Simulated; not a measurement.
# Ni2F4, PBE: a self-consistent calculation at fixed positions

Program: an electronic-structure code (development build), plane waves with its own PAW datasets. The cell is strained, with displaced atoms. It was generated, and needn't be a real material.

## Input

Lengths are in Å, energies in eV and positions fractional. Keys for the starting density, mixing and convergence are left out.

```yaml
crystal:
  lattice:
    - [4.585192, 0.006322, 0.003251]
    - [0.006322, 4.584048, 0.003725]
    - [0.002156, 0.00247, 3.037196]
  atoms:
    - { symbol: Ni, position: [0.993068, 0.015306, 0.003887] }
    - { symbol: Ni, position: [0.481922, 0.481772, 0.547434] }
    - { symbol: F, position: [0.340652, 0.303979, 0.969732] }
    - { symbol: F, position: [0.228842, 0.819196, 0.558752] }
    - { symbol: F, position: [0.737041, 0.709543, 0.013292] }
    - { symbol: F, position: [0.838043, 0.234099, 0.463115] }
kpoints:
  mp_grid: { grid: [4, 4, 6], shift: [0.5, 0.5, 0.5] }
magnetization:
  spin_polarized: false
scf:
  occupations: { method: fermi_dirac }
  lower_state_search: "off"
hamiltonian:
  pseudopotentials: { kind: paw }
  xc: pbe
basis:
  ecutwfc: 420
```

## Result

- Free energy: -14909.4477 eV per cell, -2484.9079 eV per atom (its zero depends on the PAW datasets)
- Energy extrapolated to zero smearing: -14909.3455 eV per cell
- Valence electrons: 64
- k-points at the start of the run: 48
- Spin: not polarised

Electrons near each atom are the smooth valence density's integral over a sphere (radii in Å: Ni 1.38, F 0.96). The spheres may overlap, only waves up to 11 Å⁻¹ are summed, and the values aren't ionic charges.

| Atom | Electrons |
|---|---|
| Ni 1 | 18.05 |
| Ni 2 | 18.42 |
| F 3 | 6.84 |
| F 4 | 6.71 |
| F 5 | 6.71 |
| F 6 | 6.74 |

Long-wave Fourier components of the smooth valence density, as its integral over the cell times exp(-iG·r), in electrons:

| h k l | d, Å | Re | Im |
|---|---|---|---|
| 1 0 0 | 4.585 | 0.34 | -0.96 |
| 0 1 0 | 4.584 | -0.36 | -3.61 |
| 1 1 0 | 3.246 | 29.1 | 0.87 |
| 1 -1 0 | 3.237 | 29.4 | 0.06 |
| 0 0 1 | 3.037 | 0.98 | 4.96 |
| 0 1 1 | 2.534 | 17.8 | -2.53 |
| 1 0 1 | 2.534 | 22.3 | -1.57 |
| 1 0 -1 | 2.530 | 13.7 | 7.94 |
| 0 1 -1 | 2.530 | 19.9 | 4.46 |
| 2 0 0 | 2.293 | 10.2 | 9.90 |
| 0 2 0 | 2.292 | 7.96 | 3.64 |
| 1 1 1 | 2.220 | -15.3 | 5.41 |
| 1 1 -1 | 2.216 | -12.3 | -1.44 |
| 1 -1 -1 | 2.215 | 14.2 | -3.54 |

This state isn't known to be the ground state.
